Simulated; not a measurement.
# Er2Lu2Ga6, PBE: a self-consistent calculation at fixed positions

Program: an electronic-structure code (development build), plane waves with its own PAW datasets. The cell is a known structure type with other elements put in, at an estimated volume. It was generated, and needn't be a real material.

## Input

Lengths are in Å, energies in eV and positions fractional. Keys for the starting density, mixing and convergence are left out.

```yaml
crystal:
  lattice:
    - [4.27449234, 0.0, 0.0]
    - [2.13724668, -11.43518537, 0.0]
    - [0.0, 0.0, -4.29207071]
  atoms:
    - { symbol: Er, position: [0.33122, 0.33756, 0.5], spin: 3.0 }
    - { symbol: Er, position: [0.66878, 0.66244, 0.5], spin: -3.0 }
    - { symbol: Lu, position: [0.11061, 0.77878, 0.0] }
    - { symbol: Lu, position: [0.88939, 0.22122, 0.0] }
    - { symbol: Ga, position: [0.05585, 0.8883, 0.5] }
    - { symbol: Ga, position: [0.94415, 0.1117, 0.5] }
    - { symbol: Ga, position: [0.21787, 0.56426, 0.0] }
    - { symbol: Ga, position: [0.78213, 0.43574, 0.0] }
    - { symbol: Ga, position: [0.44397, 0.11206, 0.0] }
    - { symbol: Ga, position: [0.55603, 0.88794, 0.0] }
kpoints:
  mp_grid: { grid: [4, 2, 4], shift: [0.0, 0.0, 0.0] }
magnetization:
  spin_polarized: true
scf:
  occupations: { method: fermi_dirac }
hamiltonian:
  pseudopotentials: { kind: paw }
  xc: pbe
basis:
  ecutwfc: 420
```

## Result

- Free energy: -76335.3040 eV per cell, -7633.5304 eV per atom (its zero depends on the PAW datasets)
- Energy extrapolated to zero smearing: -76335.0912 eV per cell
- Valence electrons: 172
- k-points at the start of the run: 18
- Spin: collinear
- Total spin moment of the cell: about 0.0 μB

Electrons near each atom are the smooth valence density's integral over a sphere (radii in Å: Er 1.40, Lu 1.40, Ga 1.40). The spheres may overlap, only waves up to 11 Å⁻¹ are summed, and the values aren't ionic charges. The spin moments are the program's own, from other spheres that don't overlap.

| Atom | Electrons | Spin moment, μB |
|---|---|---|
| Er 1 | 19.92 | 2.53 |
| Er 2 | 19.92 | -2.53 |
| Lu 3 | 23.55 | 0.00 |
| Lu 4 | 23.55 | 0.00 |
| Ga 5 | 12.28 | 0.00 |
| Ga 6 | 12.28 | 0.00 |
| Ga 7 | 12.25 | 0.00 |
| Ga 8 | 12.25 | 0.00 |
| Ga 9 | 12.29 | 0.00 |
| Ga 10 | 12.29 | 0.00 |

Long-wave Fourier components of the smooth valence density, as its integral over the cell times exp(-iG·r), in electrons:

| h k l | d, Å | Re | Im |
|---|---|---|---|
| 0 1 0 | 11.435 | 1.84 | 0.00 |
| 0 2 0 | 5.718 | -35.2 | 0.00 |
| 0 0 1 | 4.292 | 27.4 | 0.00 |
| 1 0 0 | 4.202 | 18.6 | 0.00 |
| 1 1 0 | 4.202 | 18.6 | 0.00 |
| 0 1 1 | 4.018 | 5.63 | 0.00 |
| 0 1 -1 | 4.018 | 5.63 | 0.00 |
| 0 3 0 | 3.812 | -15.2 | 0.00 |
| 1 2 0 | 3.728 | 2.18 | 0.00 |
| 1 -1 0 | 3.728 | 2.19 | 0.00 |
| 0 2 1 | 3.433 | -7.04 | 0.00 |
| 0 2 -1 | 3.433 | -7.04 | 0.00 |
| 1 3 0 | 3.123 | -33.8 | 0.00 |
| 1 -2 0 | 3.123 | -33.8 | 0.00 |

This state isn't known to be the ground state. An open f shell has many self-consistent states, and a run often ends in a higher one.
